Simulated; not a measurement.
# C10W2, PBE with spin-orbit coupling: a self-consistent calculation at fixed positions

Program: an electronic-structure code (development build), plane waves with its own PAW datasets. The cell is a known structure type with other elements put in, at an estimated volume. It was generated, and needn't be a real material.

## Input

Lengths are in Å, energies in eV and positions fractional. Keys for the starting density, mixing and convergence are left out.

```yaml
crystal:
  lattice:
    - [2.051388, 3.553106, 0.0]
    - [-2.051388, 3.553106, 0.0]
    - [0.0, -2.368738, 7.245389]
  atoms:
    - { symbol: C, position: [0.583, 0.917, 0.75] }
    - { symbol: C, position: [0.25, 0.583, 0.75] }
    - { symbol: C, position: [0.917, 0.25, 0.75] }
    - { symbol: C, position: [0.417, 0.083, 0.25] }
    - { symbol: C, position: [0.75, 0.417, 0.25] }
    - { symbol: C, position: [0.083, 0.75, 0.25] }
    - { symbol: W, position: [0.0, 0.0, 0.0] }
    - { symbol: W, position: [0.5, 0.5, 0.5] }
    - { symbol: C, position: [0.167, 0.167, 0.501] }
    - { symbol: C, position: [0.333, 0.333, 0.999] }
    - { symbol: C, position: [0.833, 0.833, 0.499] }
    - { symbol: C, position: [0.667, 0.667, 0.001] }
kpoints:
  mp_grid: { grid: [5, 5, 3], shift: [0.0, 0.0, 0.0] }
magnetization:
  noncollinear: true
  spin_orbit: true
scf:
  occupations: { method: fermi_dirac, width: 0.048 }
hamiltonian:
  pseudopotentials: { kind: paw_fr }
  xc: pbe
basis:
  ecutwfc: 420
```

## Result

- Free energy: -23292.0344 eV per cell, -1941.0029 eV per atom (its zero depends on the PAW datasets)
- Energy extrapolated to zero smearing: -23292.0131 eV per cell
- Valence electrons: 68
- k-points at the start of the run: 24
- Spin: spinor wavefunctions, with every site's spin moment under 0.01 μB

Electrons near each atom are the smooth valence density's integral over a sphere (radii in Å: C 1.06, W 1.40). The spheres may overlap, only waves up to 11 Å⁻¹ are summed, and the values aren't ionic charges.

| Atom | Electrons |
|---|---|
| C 1 | 3.40 |
| C 2 | 3.40 |
| C 3 | 3.40 |
| C 4 | 3.40 |
| C 5 | 3.40 |
| C 6 | 3.40 |
| W 7 | 12.71 |
| W 8 | 12.71 |
| C 9 | 3.44 |
| C 10 | 3.44 |
| C 11 | 3.44 |
| C 12 | 3.44 |

Long-wave Fourier components of the smooth valence density, as its integral over the cell times exp(-iG·r), in electrons:

| h k l | d, Å | Re | Im |
|---|---|---|---|
| 0 0 2 | 3.623 | 12.3 | 0.00 |
| 0 1 -1 | 3.377 | 11.4 | 0.00 |
| 1 0 -1 | 3.377 | 11.4 | 0.00 |
| 1 1 0 | 3.377 | 11.4 | 0.00 |
| 0 1 1 | 2.974 | 10.0 | 0.00 |
| 1 0 1 | 2.974 | 10.0 | 0.00 |
| 1 1 -2 | 2.974 | 10.0 | 0.00 |
| 0 1 -3 | 2.158 | 6.02 | 0.00 |
| 1 0 -3 | 2.158 | 6.02 | 0.00 |
| 1 1 2 | 2.158 | 6.02 | 0.00 |
| 1 -1 0 | 2.051 | 9.20 | 0.00 |
| 1 2 -1 | 2.051 | 9.20 | 0.00 |
| 2 1 -1 | 2.051 | 9.20 | 0.00 |
| 1 -1 1 | 1.974 | -5.62 | 0.00 |

This state isn't known to be the ground state.
